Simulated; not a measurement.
# HfNi5, a composed functional: a self-consistent calculation at fixed positions

Program: an electronic-structure code (development build), plane waves with its own PAW datasets. The cell is a known structure type with other elements put in, at an estimated volume. It was generated, and needn't be a real material.

## Input

Lengths are in Å, energies in eV and positions fractional. Keys for the starting density, mixing and convergence are left out.

```yaml
crystal:
  lattice:
    - [0.0, 3.349033, 3.349033]
    - [3.349033, 0.0, 3.349033]
    - [3.349033, 3.349033, 0.0]
  atoms:
    - { symbol: Hf, position: [0.0, 0.0, 0.0] }
    - { symbol: Ni, position: [0.625, 0.625, 0.625] }
    - { symbol: Ni, position: [0.125, 0.625, 0.625] }
    - { symbol: Ni, position: [0.625, 0.625, 0.125] }
    - { symbol: Ni, position: [0.625, 0.125, 0.625] }
    - { symbol: Ni, position: [0.25, 0.25, 0.25] }
kpoints:
  mp_grid: { grid: [3, 3, 3], shift: [0, 0, 0] }
magnetization:
  spin_polarized: false
scf:
  occupations: { method: fermi_dirac }
hamiltonian:
  pseudopotentials: { kind: paw }
  xc: { exchange: pbe, correlation: pbe, exx: { coeff: 0.109 } }
basis:
  ecutwfc: 420
```

## Result

The hybrid ran on the mesh above. Its free energy and density were then corrected to a 5×5×5 mesh, by adding the change that a PBE run showed between the two meshes.

- Free energy: -44916.4155 eV per cell, -7486.0693 eV per atom (its zero depends on the PAW datasets)
- Valence electrons: 116
- k-points at the start of the run: 4
- Spin: not polarised

Electrons near each atom are the smooth valence density's integral over a sphere (radii in Å: Hf 1.40, Ni 1.38). The spheres may overlap, only waves up to 11 Å⁻¹ are summed, and the values aren't ionic charges.

| Atom | Electrons |
|---|---|
| Hf 1 | 23.91 |
| Ni 2 | 17.95 |
| Ni 3 | 17.95 |
| Ni 4 | 17.95 |
| Ni 5 | 17.95 |
| Ni 6 | 17.50 |

Long-wave Fourier components of the smooth valence density, as its integral over the cell times exp(-iG·r), in electrons:

| h k l | d, Å | Re | Im |
|---|---|---|---|
| 0 0 1 | 3.867 | -1.37 | 6.24 |
| 0 1 0 | 3.867 | -1.37 | 6.24 |
| 1 0 0 | 3.867 | -1.37 | 6.24 |
| 1 1 1 | 3.867 | -1.37 | -6.24 |
| 0 1 1 | 3.349 | 4.18 | 0.00 |
| 1 0 1 | 3.349 | 4.18 | 0.00 |
| 1 1 0 | 3.349 | 4.18 | 0.00 |
| 1 2 1 | 2.368 | 26.3 | 0.00 |
| 2 1 1 | 2.368 | 26.3 | 0.00 |
| 0 1 -1 | 2.368 | 26.3 | 0.00 |
| 1 0 -1 | 2.368 | 26.3 | 0.00 |
| 1 1 2 | 2.368 | 26.3 | 0.00 |
| 1 -1 0 | 2.368 | 26.3 | 0.00 |
| 0 1 2 | 2.019 | 27.2 | 25.5 |

This state isn't known to be the ground state.
